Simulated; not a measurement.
# AlCuF6, PBE: a self-consistent calculation at fixed positions

Program: an electronic-structure code (development build), plane waves with its own PAW datasets. The cell is a known structure type with other elements put in, then strained and with its atoms displaced. It was generated, and needn't be a real material.

## Input

Lengths are in Å, energies in eV and positions fractional. Keys for the starting density, mixing and convergence are left out.

```yaml
crystal:
  lattice:
    - [2.497336, 4.301339, -0.001657]
    - [-2.493555, 4.299156, -0.009215]
    - [-2.488116, 1.426757, 4.396214]
  atoms:
    - { symbol: Al, position: [0.046611, 0.966882, 0.016647] }
    - { symbol: Cu, position: [0.470171, 0.037597, 0.458365] }
    - { symbol: F, position: [0.192456, 0.867656, 0.707218] }
    - { symbol: F, position: [0.909927, 0.497379, 0.702184] }
    - { symbol: F, position: [0.65725, 0.097204, 0.795376] }
    - { symbol: F, position: [0.790903, 0.121794, 0.255752] }
    - { symbol: F, position: [0.070996, 0.545604, 0.232554] }
    - { symbol: F, position: [0.41658, 0.82247, 0.279563] }
kpoints:
  mp_grid: { grid: [5, 5, 4], shift: [0.0, 0.5, 0.5] }
magnetization:
  spin_polarized: false
scf:
  occupations: { method: fermi_dirac }
  lower_state_search: "off"
hamiltonian:
  pseudopotentials: { kind: paw }
  xc: pbe
basis:
  ecutwfc: 420
```

## Result

- Free energy: -12013.1344 eV per cell, -1501.6418 eV per atom (its zero depends on the PAW datasets)
- Energy extrapolated to zero smearing: -12012.9971 eV per cell
- Valence electrons: 64
- k-points at the start of the run: 50
- Spin: not polarised

Electrons near each atom are the smooth valence density's integral over a sphere (radii in Å: Al 1.40, Cu 1.40, F 0.96). The spheres may overlap, only waves up to 11 Å⁻¹ are summed, and the values aren't ionic charges.

| Atom | Electrons |
|---|---|
| Al 1 | 3.33 |
| Cu 2 | 18.63 |
| F 3 | 6.64 |
| F 4 | 6.62 |
| F 5 | 6.66 |
| F 6 | 6.67 |
| F 7 | 6.72 |
| F 8 | 6.73 |

Long-wave Fourier components of the smooth valence density, as its integral over the cell times exp(-iG·r), in electrons:

| h k l | d, Å | Re | Im |
|---|---|---|---|
| 0 0 1 | 4.402 | -17.0 | -4.85 |
| 1 0 0 | 4.106 | -8.90 | -0.25 |
| 0 1 1 | 4.097 | -12.1 | -1.44 |
| 1 1 0 | 4.092 | -13.1 | 2.44 |
| 0 1 0 | 3.619 | 19.6 | 0.33 |
| 1 0 -1 | 3.612 | 16.6 | -1.12 |
| 1 1 1 | 3.599 | 15.6 | 7.45 |
| 1 0 1 | 2.624 | 9.10 | 9.09 |
| 1 1 -1 | 2.622 | 11.7 | 0.14 |
| 0 1 2 | 2.617 | 12.1 | 6.42 |
| 1 -1 -1 | 2.495 | 1.37 | 3.16 |
| 2 1 0 | 2.487 | 0.95 | 3.18 |
| 1 2 1 | 2.485 | -4.35 | -1.51 |
| 0 1 -1 | 2.256 | -11.7 | 2.65 |

This state isn't known to be the ground state.
